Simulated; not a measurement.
# Mg4, PBE: a self-consistent calculation at fixed positions

Program: an electronic-structure code (development build), plane waves with its own PAW datasets. The cell is disordered. It was generated, and needn't be a real material.

## Input

Lengths are in Å, energies in eV and positions fractional. Keys for the starting density, mixing and convergence are left out.

```yaml
crystal:
  lattice:
    - [3.888877, -0.000269, 0.418449]
    - [-1.261713, 4.435752, -0.282724]
    - [0.009126, -0.011008, 4.314932]
  atoms:
    - { symbol: Mg, position: [0.456163, 0.32558, 0.35606] }
    - { symbol: Mg, position: [0.49651, 0.804387, 0.74939] }
    - { symbol: Mg, position: [0.879257, 0.375568, 0.817165] }
    - { symbol: Mg, position: [0.920388, 0.855416, 0.2101] }
kpoints:
  mp_grid: { grid: [5, 4, 4], shift: [0.0, 0.0, 0.0] }
magnetization:
  spin_polarized: false
scf:
  occupations: { method: fermi_dirac }
  lower_state_search: "off"
hamiltonian:
  pseudopotentials: { kind: paw }
  xc: pbe
basis:
  ecutwfc: 420
```

## Result

- Free energy: -7693.0350 eV per cell, -1923.2587 eV per atom (its zero depends on the PAW datasets)
- Energy extrapolated to zero smearing: -7693.0101 eV per cell
- Valence electrons: 40
- k-points at the start of the run: 42
- Spin: not polarised

Electrons near each atom are the smooth valence density's integral over a sphere (radii in Å: Mg 1.40). The spheres may overlap, only waves up to 11 Å⁻¹ are summed, and the values aren't ionic charges.

| Atom | Electrons |
|---|---|
| Mg 1 | 9.15 |
| Mg 2 | 9.19 |
| Mg 3 | 9.19 |
| Mg 4 | 9.15 |

Long-wave Fourier components of the smooth valence density, as its integral over the cell times exp(-iG·r), in electrons:

| h k l | d, Å | Re | Im |
|---|---|---|---|
| 0 1 0 | 4.435 | -1.82 | 1.15 |
| 0 0 1 | 4.287 | 0.29 | 1.30 |
| 1 0 0 | 3.740 | -2.81 | 6.84 |
| 1 -1 0 | 3.345 | 1.83 | -1.28 |
| 0 1 -1 | 3.138 | 2.74 | 7.25 |
| 0 1 1 | 3.029 | -0.64 | -0.67 |
| 1 0 1 | 2.961 | 5.36 | 0.97 |
| 1 -1 1 | 2.793 | -17.3 | -16.0 |
| 1 0 -1 | 2.694 | 9.86 | 6.72 |
| 1 1 0 | 2.538 | 0.10 | 0.12 |
| 1 -1 -1 | 2.505 | 8.49 | 19.7 |
| 1 1 1 | 2.227 | 21.2 | -8.63 |
| 0 2 0 | 2.218 | -9.65 | 20.7 |
| 1 -2 0 | 2.188 | 12.3 | -0.60 |

This state isn't known to be the ground state.
